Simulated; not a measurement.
# GaNb4S8, PBE: a self-consistent calculation at fixed positions

Program: an electronic-structure code (development build), plane waves with its own PAW datasets. The cell matches entry 4100183 of the Crystallography Open Database, at 1.050 times its volume per atom.

## Input

Lengths are in Å, energies in eV and positions fractional. Keys for the starting density, mixing and convergence are left out.

```yaml
crystal:
  lattice:
    - [0.0, 5.073797, 5.073797]
    - [5.073797, 0.0, 5.073797]
    - [5.073797, 5.073797, 0.0]
  atoms:
    - { symbol: Ga, position: [0.0, 0.0, 0.0] }
    - { symbol: Nb, position: [0.60535, 0.60535, 0.60535] }
    - { symbol: Nb, position: [0.18395, 0.60535, 0.60535] }
    - { symbol: Nb, position: [0.60535, 0.60535, 0.18395] }
    - { symbol: Nb, position: [0.60535, 0.18395, 0.60535] }
    - { symbol: S, position: [0.36717, 0.36717, 0.36717] }
    - { symbol: S, position: [0.89849, 0.36717, 0.36717] }
    - { symbol: S, position: [0.36717, 0.36717, 0.89849] }
    - { symbol: S, position: [0.36717, 0.89849, 0.36717] }
    - { symbol: S, position: [0.86705, 0.86705, 0.86705] }
    - { symbol: S, position: [0.39885, 0.86705, 0.86705] }
    - { symbol: S, position: [0.86705, 0.86705, 0.39885] }
    - { symbol: S, position: [0.86705, 0.39885, 0.86705] }
kpoints:
  mp_grid: { grid: [3, 3, 3], shift: [0.0, 0.0, 0.0] }
magnetization:
  spin_polarized: false
scf:
  occupations: { method: fermi_dirac }
  lower_state_search: "off"
hamiltonian:
  pseudopotentials: { kind: paw }
  xc: pbe
basis:
  ecutwfc: 420
```

## Result

- Free energy: -29222.1080 eV per cell, -2247.8545 eV per atom (its zero depends on the PAW datasets)
- Energy extrapolated to zero smearing: -29222.0085 eV per cell
- Valence electrons: 113
- k-points at the start of the run: 4
- Spin: not polarised

Electrons near each atom are the smooth valence density's integral over a sphere (radii in Å: Ga 1.40, Nb 1.40, S 1.32). The spheres may overlap, only waves up to 11 Å⁻¹ are summed, and the values aren't ionic charges.

| Atom | Electrons |
|---|---|
| Ga 1 | 12.16 |
| Nb 2 | 11.37 |
| Nb 3 | 11.37 |
| Nb 4 | 11.37 |
| Nb 5 | 11.37 |
| S 6 | 5.46 |
| S 7 | 5.46 |
| S 8 | 5.46 |
| S 9 | 5.46 |
| S 10 | 5.39 |
| S 11 | 5.39 |
| S 12 | 5.39 |
| S 13 | 5.39 |

Long-wave Fourier components of the smooth valence density, as its integral over the cell times exp(-iG·r), in electrons:

| h k l | d, Å | Re | Im |
|---|---|---|---|
| 0 0 1 | 5.859 | -9.54 | 9.83 |
| 0 1 0 | 5.859 | -9.54 | 9.83 |
| 1 0 0 | 5.859 | -9.54 | 9.83 |
| 1 1 1 | 5.859 | -9.54 | -9.83 |
| 0 1 1 | 5.074 | 17.4 | 0.00 |
| 1 0 1 | 5.074 | 17.4 | 0.00 |
| 1 1 0 | 5.074 | 17.4 | 0.00 |
| 0 1 -1 | 3.588 | 11.9 | 0.00 |
| 1 0 -1 | 3.588 | 11.9 | 0.00 |
| 1 1 2 | 3.588 | 11.9 | 0.00 |
| 1 -1 0 | 3.588 | 11.9 | 0.00 |
| 1 2 1 | 3.588 | 11.9 | 0.00 |
| 2 1 1 | 3.588 | 11.9 | 0.00 |
| 0 1 2 | 3.060 | 15.9 | 9.52 |

This state isn't known to be the ground state.
